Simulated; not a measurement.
# EuSe, r2SCAN: a self-consistent calculation at fixed positions

Program: an electronic-structure code (development build), plane waves with its own PAW datasets. The cell is a known structure type with other elements put in, at an estimated volume. It was generated, and needn't be a real material.

## Input

Lengths are in Å, energies in eV and positions fractional. Keys for the starting density, mixing and convergence are left out.

```yaml
crystal:
  lattice:
    - [0.0, 3.103685, 3.103685]
    - [3.103685, 0.0, 3.103685]
    - [3.103685, 3.103685, 0.0]
  atoms:
    - { symbol: Eu, position: [0.0, 0.0, 0.0] }
    - { symbol: Se, position: [0.5, 0.5, 0.5] }
kpoints:
  mp_grid: { grid: [5, 5, 5], shift: [0.0, 0.0, 0.0] }
magnetization:
  spin_polarized: false
scf:
  occupations: { method: gaussian, width: 0.0742 }
hamiltonian:
  pseudopotentials: { kind: paw }
  xc: r2scan
basis:
  ecutwfc: 500
```

## Result

- Free energy: -14255.2151 eV per cell, -7127.6076 eV per atom (its zero depends on the PAW datasets)
- Energy extrapolated to zero smearing: -14255.2007 eV per cell
- Valence electrons: 33
- k-points at the start of the run: 63 (the crystal's symmetry wasn't imposed)
- Spin: not polarised

Electrons near each atom are the smooth valence density's integral over a sphere (radii in Å: Eu 1.40, Se 1.40). The spheres may overlap, only waves up to 11 Å⁻¹ are summed, and the values aren't ionic charges.

| Atom | Electrons |
|---|---|
| Eu 1 | 14.72 |
| Se 2 | 15.14 |

Long-wave Fourier components of the smooth valence density, as its integral over the cell times exp(-iG·r), in electrons:

| h k l | d, Å | Re | Im |
|---|---|---|---|
| 0 0 1 | 3.584 | -1.06 | 0.00 |
| 0 1 0 | 3.584 | -1.06 | 0.00 |
| 1 0 0 | 3.584 | -1.06 | 0.00 |
| 1 1 1 | 3.584 | -1.07 | 0.00 |
| 0 1 1 | 3.104 | 21.2 | 0.00 |
| 1 0 1 | 3.104 | 21.2 | 0.00 |
| 1 1 0 | 3.104 | 21.2 | 0.00 |
| 1 2 1 | 2.195 | 15.4 | 0.00 |
| 2 1 1 | 2.195 | 15.4 | 0.00 |
| 0 1 -1 | 2.195 | 15.4 | 0.00 |
| 1 0 -1 | 2.195 | 15.4 | 0.00 |
| 1 1 2 | 2.195 | 15.4 | 0.00 |
| 1 -1 0 | 2.195 | 15.4 | 0.00 |
| 0 1 2 | 1.872 | -1.83 | 0.00 |

This state isn't known to be the ground state.
